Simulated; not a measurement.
# Fe6Ge6Mg, a composed functional: a self-consistent calculation at fixed positions

Program: an electronic-structure code (development build), plane waves with its own PAW datasets. The cell is strained, with displaced atoms. It was generated, and needn't be a real material.

## Input

Lengths are in Å, energies in eV and positions fractional. Keys for the starting density, mixing and convergence are left out.

```yaml
crystal:
  lattice:
    - [2.559253, 4.258225, -0.079282]
    - [-2.501648, 4.224966, -0.183723]
    - [0.165824, -0.241089, 7.50067]
  atoms:
    - { symbol: Fe, position: [0.5155, 0.49255, 0.251437] }
    - { symbol: Fe, position: [0.521944, 0.97467, 0.23488] }
    - { symbol: Fe, position: [0.990093, 0.498206, 0.247519] }
    - { symbol: Fe, position: [0.011304, 0.478345, 0.749152] }
    - { symbol: Fe, position: [0.517294, 0.988588, 0.761936] }
    - { symbol: Fe, position: [0.504963, 0.515905, 0.756065] }
    - { symbol: Ge, position: [0.340107, 0.349871, 0.00434] }
    - { symbol: Ge, position: [0.69762, 0.646171, 0.999112] }
    - { symbol: Mg, position: [0.003569, 0.987813, 0.014111] }
    - { symbol: Ge, position: [0.013666, 0.010533, 0.358705] }
    - { symbol: Ge, position: [0.005942, 0.00266, 0.676714] }
    - { symbol: Ge, position: [0.353956, 0.310063, 0.507071] }
    - { symbol: Ge, position: [0.656278, 0.713307, 0.529779] }
kpoints:
  mp_grid: { grid: [4, 4, 3], shift: [0.0, 0.5, 0.5] }
magnetization:
  spin_polarized: false
scf:
  occupations: { method: fermi_dirac }
  lower_state_search: "off"
hamiltonian:
  pseudopotentials: { kind: paw }
  xc: { exchange: { pbe: 0.57, b88: 0.43 }, correlation: lda }
basis:
  ecutwfc: 420
```

## Result

- Free energy: -55010.1303 eV per cell, -4231.5485 eV per atom (its zero depends on the PAW datasets)
- Energy extrapolated to zero smearing: -55009.8301 eV per cell
- Valence electrons: 190
- k-points at the start of the run: 24
- Spin: not polarised

Electrons near each atom are the smooth valence density's integral over a sphere (radii in Å: Fe 1.40, Ge 1.40, Mg 1.40). The spheres may overlap, only waves up to 11 Å⁻¹ are summed, and the values aren't ionic charges.

| Atom | Electrons |
|---|---|
| Fe 1 | 16.34 |
| Fe 2 | 16.41 |
| Fe 3 | 16.33 |
| Fe 4 | 16.49 |
| Fe 5 | 16.74 |
| Fe 6 | 16.56 |
| Ge 7 | 13.70 |
| Ge 8 | 13.87 |
| Mg 9 | 9.15 |
| Ge 10 | 13.23 |
| Ge 11 | 13.40 |
| Ge 12 | 13.51 |
| Ge 13 | 13.81 |

Long-wave Fourier components of the smooth valence density, as the integral over the cell of the density times exp(-iG·r), in electrons:

| h k l | d, Å | Re | Im |
|---|---|---|---|
| 0 0 1 | 7.484 | -1.37 | 3.49 |
| 1 0 0 | 4.372 | -19.1 | 5.00 |
| 0 1 0 | 4.313 | -16.6 | 1.86 |
| 1 1 0 | 4.235 | -20.4 | -3.44 |
| 0 1 -1 | 3.854 | -7.61 | 0.56 |
| 1 1 -1 | 3.790 | -3.91 | 2.24 |
| 1 0 1 | 3.783 | -2.24 | 0.98 |
| 1 0 -1 | 3.767 | -4.14 | 2.53 |
| 0 0 2 | 3.742 | -35.4 | -4.69 |
| 0 1 1 | 3.629 | -9.99 | 1.43 |
| 1 1 1 | 3.589 | -2.09 | 0.22 |
| 0 1 -2 | 2.929 | 2.37 | -1.91 |
| 1 1 -2 | 2.897 | 2.08 | 1.65 |
| 1 0 2 | 2.849 | 4.63 | -0.98 |

This state isn't known to be the ground state. Spin polarisation was switched off, and a magnetic state may lie much lower.
